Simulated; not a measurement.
# Li8Br8, r2SCAN: a self-consistent calculation at fixed positions

Program: an electronic-structure code (development build), plane waves with its own PAW datasets. The cell is a known structure type with other elements put in, at an estimated volume. It was generated, and needn't be a real material.

## Input

Lengths are in Å, energies in eV and positions fractional. Keys for the starting density, mixing and convergence are left out.

```yaml
crystal:
  lattice:
    - [7.293787, 0.0, 0.0]
    - [-2.1e-05, 6.486274, 0.0]
    - [-0.000921, 0.000105, 8.173917]
  atoms:
    - { symbol: Li, position: [0.41059, 0.33216, 0.63088] }
    - { symbol: Li, position: [0.41057, 0.16782, 0.13088] }
    - { symbol: Li, position: [0.91056, 0.16781, 0.36912] }
    - { symbol: Li, position: [0.08943, 0.66782, 0.13087] }
    - { symbol: Li, position: [0.58943, 0.83218, 0.86912] }
    - { symbol: Li, position: [0.08944, 0.83219, 0.63088] }
    - { symbol: Li, position: [0.91057, 0.33217, 0.86914] }
    - { symbol: Li, position: [0.58941, 0.66784, 0.36913] }
    - { symbol: Br, position: [0.58673, 0.28122, 0.37231] }
    - { symbol: Br, position: [0.58675, 0.21876, 0.87228] }
    - { symbol: Br, position: [0.08675, 0.21872, 0.6277] }
    - { symbol: Br, position: [0.91325, 0.71875, 0.87231] }
    - { symbol: Br, position: [0.41325, 0.78124, 0.12772] }
    - { symbol: Br, position: [0.91325, 0.78127, 0.37229] }
    - { symbol: Br, position: [0.08675, 0.28126, 0.12768] }
    - { symbol: Br, position: [0.41327, 0.71878, 0.62769] }
kpoints:
  mp_grid: { grid: [3, 3, 3], shift: [0.0, 0.0, 0.5] }
magnetization:
  spin_polarized: false
scf:
  occupations: { method: fermi_dirac, width: 0.0155 }
  lower_state_search: "off"
hamiltonian:
  pseudopotentials: { kind: paw }
  xc: r2scan
basis:
  ecutwfc: 500
```

## Result

- Free energy: -24011.5212 eV per cell, -1500.7201 eV per atom (its zero depends on the PAW datasets)
- Energy extrapolated to zero smearing: -24011.5212 eV per cell
- Valence electrons: 80
- k-points at the start of the run: 14
- Spin: not polarised

Electrons near each atom are the smooth valence density's integral over a sphere (radii in Å: Li 1.40, Br 1.40). The spheres may overlap, only waves up to 11 Å⁻¹ are summed, and the values aren't ionic charges.

| Atom | Electrons |
|---|---|
| Li 1 | 2.81 |
| Li 2 | 2.81 |
| Li 3 | 2.81 |
| Li 4 | 2.81 |
| Li 5 | 2.81 |
| Li 6 | 2.81 |
| Li 7 | 2.81 |
| Li 8 | 2.81 |
| Br 9 | 6.19 |
| Br 10 | 6.19 |
| Br 11 | 6.19 |
| Br 12 | 6.19 |
| Br 13 | 6.19 |
| Br 14 | 6.19 |
| Br 15 | 6.19 |
| Br 16 | 6.19 |

Long-wave Fourier components of the smooth valence density, as the integral over the cell of the density times exp(-iG·r), in electrons:

| h k l | d, Å | Re | Im |
|---|---|---|---|
| 1 -1 -1 | 4.169 | -9.05 | 0.00 |
| 1 1 -1 | 4.169 | -9.05 | 0.00 |
| 1 1 1 | 4.169 | -9.05 | 0.00 |
| 1 -1 1 | 4.169 | -9.05 | 0.00 |
| 0 0 2 | 4.087 | -2.44 | 0.00 |
| 2 0 0 | 3.647 | 21.5 | 0.00 |
| 1 0 -2 | 3.566 | 24.2 | 0.00 |
| 1 0 2 | 3.565 | -24.2 | 0.00 |
| 0 2 0 | 3.243 | -32.3 | 0.00 |
| 2 -1 0 | 3.179 | 10.7 | 0.00 |
| 2 1 0 | 3.179 | -10.7 | 0.00 |
| 1 -1 -2 | 3.125 | -10.1 | 0.00 |
| 1 1 -2 | 3.125 | 10.1 | 0.00 |
| 1 1 2 | 3.124 | -10.1 | 0.00 |

This state isn't known to be the ground state.
